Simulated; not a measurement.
# Ru4La2, a composed functional: a self-consistent calculation at fixed positions

Program: an electronic-structure code (development build), plane waves with its own PAW datasets. The cell is strained, with displaced atoms. It was generated, and needn't be a real material.

## Input

Lengths are in Å, energies in eV and positions fractional. Keys for the starting density, mixing and convergence are left out.

```yaml
crystal:
  lattice:
    - [0.010122, 3.870571, 3.875988]
    - [3.912948, -0.000544, 3.886653]
    - [3.934105, 3.902393, -0.021701]
  atoms:
    - { symbol: Ru, position: [0.619952, 0.605919, 0.651296] }
    - { symbol: Ru, position: [0.109253, 0.641464, 0.607944] }
    - { symbol: Ru, position: [0.583225, 0.626014, 0.137698] }
    - { symbol: Ru, position: [0.632198, 0.124717, 0.594632] }
    - { symbol: La, position: [0.003113, 0.005228, 0.029209] }
    - { symbol: La, position: [0.204694, 0.243688, 0.295661] }
kpoints:
  mp_grid: { grid: [4, 4, 4], shift: [0.5, 0.0, 0.0] }
magnetization:
  spin_polarized: false
scf:
  occupations: { method: methfessel_paxton, width: 0.1495 }
  lower_state_search: "off"
hamiltonian:
  pseudopotentials: { kind: paw }
  xc: { exchange: { rpw86: 0.72, rpbe: 0.28 }, correlation: lyp }
basis:
  ecutwfc: 420
```

## Result

- Free energy: -36211.9387 eV per cell, -6035.3231 eV per atom (its zero depends on the PAW datasets)
- Energy extrapolated to zero smearing: -36211.9398 eV per cell
- Valence electrons: 86
- k-points at the start of the run: 32
- Spin: not polarised

Electrons near each atom are the smooth valence density's integral over a sphere (radii in Å: Ru 1.40, La 1.40). The spheres may overlap, only waves up to 11 Å⁻¹ are summed, and the values aren't ionic charges.

| Atom | Electrons |
|---|---|
| Ru 1 | 15.15 |
| Ru 2 | 15.22 |
| Ru 3 | 15.19 |
| Ru 4 | 15.21 |
| La 5 | 8.43 |
| La 6 | 8.42 |

Long-wave Fourier components of the smooth valence density, as its integral over the cell times exp(-iG·r), in electrons:

| h k l | d, Å | Re | Im |
|---|---|---|---|
| 0 0 1 | 4.531 | -14.8 | 7.96 |
| 0 1 0 | 4.498 | -10.8 | 10.7 |
| 1 1 1 | 4.497 | -7.36 | -16.4 |
| 1 0 0 | 4.482 | -10.3 | 9.69 |
| 0 1 1 | 3.918 | -1.70 | -0.08 |
| 1 1 0 | 3.892 | 5.64 | -1.66 |
| 1 0 1 | 3.887 | -4.54 | -1.40 |
| 1 1 2 | 2.771 | 5.85 | 3.32 |
| 1 0 -1 | 2.765 | 6.25 | -0.86 |
| 0 1 -1 | 2.762 | 6.14 | 3.30 |
| 1 2 1 | 2.757 | 6.61 | -1.42 |
| 1 -1 0 | 2.748 | 6.39 | 1.07 |
| 2 1 1 | 2.739 | 5.63 | 2.93 |
| 0 1 2 | 2.369 | 17.6 | 8.55 |

This state isn't known to be the ground state.
